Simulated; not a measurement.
# ZnAs, r2SCAN: a self-consistent calculation at fixed positions

Program: an electronic-structure code (development build), plane waves with its own PAW datasets. The cell is a known structure type with other elements put in, at an estimated volume. It was generated, and needn't be a real material.

## Input

Lengths are in Å, energies in eV and positions fractional. Keys for the starting density, mixing and convergence are left out.

```yaml
crystal:
  lattice:
    - [0.0, 2.658307, 2.658307]
    - [2.658307, 0.0, 2.658307]
    - [2.658307, 2.658307, 0.0]
  atoms:
    - { symbol: Zn, position: [0.5, 0.5, 0.5] }
    - { symbol: As, position: [0.0, 0.0, 0.0] }
kpoints:
  mp_grid: { grid: [6, 6, 6], shift: [0.0, 0.0, 0.0] }
magnetization:
  spin_polarized: false
scf:
  occupations: { method: fermi_dirac }
  lower_state_search: "off"
hamiltonian:
  pseudopotentials: { kind: paw }
  xc: r2scan
basis:
  ecutwfc: 500
```

## Result

- Free energy: -8190.1229 eV per cell, -4095.0615 eV per atom (its zero depends on the PAW datasets)
- Energy extrapolated to zero smearing: -8190.1021 eV per cell
- Valence electrons: 27
- k-points at the start of the run: 16
- Spin: not polarised

Electrons near each atom are the smooth valence density's integral over a sphere (radii in Å: Zn 1.40, As 1.40). The spheres may overlap, only waves up to 11 Å⁻¹ are summed, and the values aren't ionic charges.

| Atom | Electrons |
|---|---|
| Zn 1 | 11.25 |
| As 2 | 14.03 |

Long-wave Fourier components of the smooth valence density, as its integral over the cell times exp(-iG·r), in electrons:

| h k l | d, Å | Re | Im |
|---|---|---|---|
| 0 0 1 | 3.070 | 1.68 | 0.00 |
| 0 1 0 | 3.070 | 1.68 | 0.00 |
| 1 0 0 | 3.070 | 1.68 | 0.00 |
| 1 1 1 | 3.070 | 1.68 | 0.00 |
| 0 1 1 | 2.658 | 17.0 | 0.00 |
| 1 0 1 | 2.658 | 17.0 | 0.00 |
| 1 1 0 | 2.658 | 17.0 | 0.00 |
| 0 1 -1 | 1.880 | 12.8 | 0.00 |
| 1 0 -1 | 1.880 | 12.8 | 0.00 |
| 1 1 2 | 1.880 | 12.8 | 0.00 |
| 1 -1 0 | 1.880 | 12.8 | 0.00 |
| 1 2 1 | 1.880 | 12.8 | 0.00 |
| 2 1 1 | 1.880 | 12.8 | 0.00 |
| 0 1 2 | 1.603 | 0.30 | 0.00 |

This state isn't known to be the ground state.
